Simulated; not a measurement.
# CaF6Cs2Sb, PBE: a self-consistent calculation at fixed positions

Program: an electronic-structure code (development build), plane waves with its own PAW datasets. The cell is a known structure type with other elements put in, at an estimated volume. It was generated, and needn't be a real material.

## Input

Lengths are in Å, energies in eV and positions fractional. Keys for the starting density, mixing and convergence are left out.

```yaml
crystal:
  lattice:
    - [0.0, 4.678106, 4.678106]
    - [4.678106, 0.0, 4.678106]
    - [4.678106, 4.678106, 0.0]
  atoms:
    - { symbol: Ca, position: [0.0, 0.0, 0.0] }
    - { symbol: F, position: [0.79, 0.21, 0.21] }
    - { symbol: F, position: [0.21, 0.79, 0.21] }
    - { symbol: F, position: [0.21, 0.79, 0.79] }
    - { symbol: F, position: [0.79, 0.21, 0.79] }
    - { symbol: F, position: [0.21, 0.21, 0.79] }
    - { symbol: F, position: [0.79, 0.79, 0.21] }
    - { symbol: Cs, position: [0.25, 0.25, 0.25] }
    - { symbol: Cs, position: [0.75, 0.75, 0.75] }
    - { symbol: Sb, position: [0.5, 0.5, 0.5] }
kpoints:
  mp_grid: { grid: [4, 4, 4], shift: [0.0, 0.0, 0.0] }
magnetization:
  spin_polarized: false
scf:
  occupations: { method: fermi_dirac, width: 0.0342 }
  lower_state_search: "off"
hamiltonian:
  pseudopotentials: { kind: paw }
  xc: pbe
basis:
  ecutwfc: 420
```

## Result

- Free energy: -24499.2631 eV per cell, -2449.9263 eV per atom (its zero depends on the PAW datasets)
- Energy extrapolated to zero smearing: -24499.2394 eV per cell
- Valence electrons: 85
- k-points at the start of the run: 8
- Spin: not polarised

Electrons near each atom are the smooth valence density's integral over a sphere (radii in Å: Ca 1.40, F 0.96, Cs 1.40, Sb 1.40). The spheres may overlap, only waves up to 11 Å⁻¹ are summed, and the values aren't ionic charges.

| Atom | Electrons |
|---|---|
| Ca 1 | 9.93 |
| F 2 | 6.69 |
| F 3 | 6.69 |
| F 4 | 6.69 |
| F 5 | 6.69 |
| F 6 | 6.69 |
| F 7 | 6.69 |
| Cs 8 | 6.69 |
| Cs 9 | 6.69 |
| Sb 10 | 12.56 |

Long-wave Fourier components of the smooth valence density, as its integral over the cell times exp(-iG·r), in electrons:

| h k l | d, Å | Re | Im |
|---|---|---|---|
| 0 0 1 | 5.402 | 5.85 | 0.00 |
| 0 1 0 | 5.402 | 5.85 | 0.00 |
| 1 0 0 | 5.402 | 5.85 | 0.00 |
| 1 1 1 | 5.402 | 5.85 | 0.00 |
| 0 1 1 | 4.678 | 22.5 | 0.00 |
| 1 0 1 | 4.678 | 22.5 | 0.00 |
| 1 1 0 | 4.678 | 22.5 | 0.00 |
| 1 2 1 | 3.308 | 14.0 | 0.00 |
| 2 1 1 | 3.308 | 14.0 | 0.00 |
| 0 1 -1 | 3.308 | 14.0 | 0.00 |
| 1 0 -1 | 3.308 | 14.0 | 0.00 |
| 1 1 2 | 3.308 | 14.0 | 0.00 |
| 1 -1 0 | 3.308 | 14.0 | 0.00 |
| 0 1 2 | 2.821 | -4.92 | 0.00 |

This state isn't known to be the ground state.
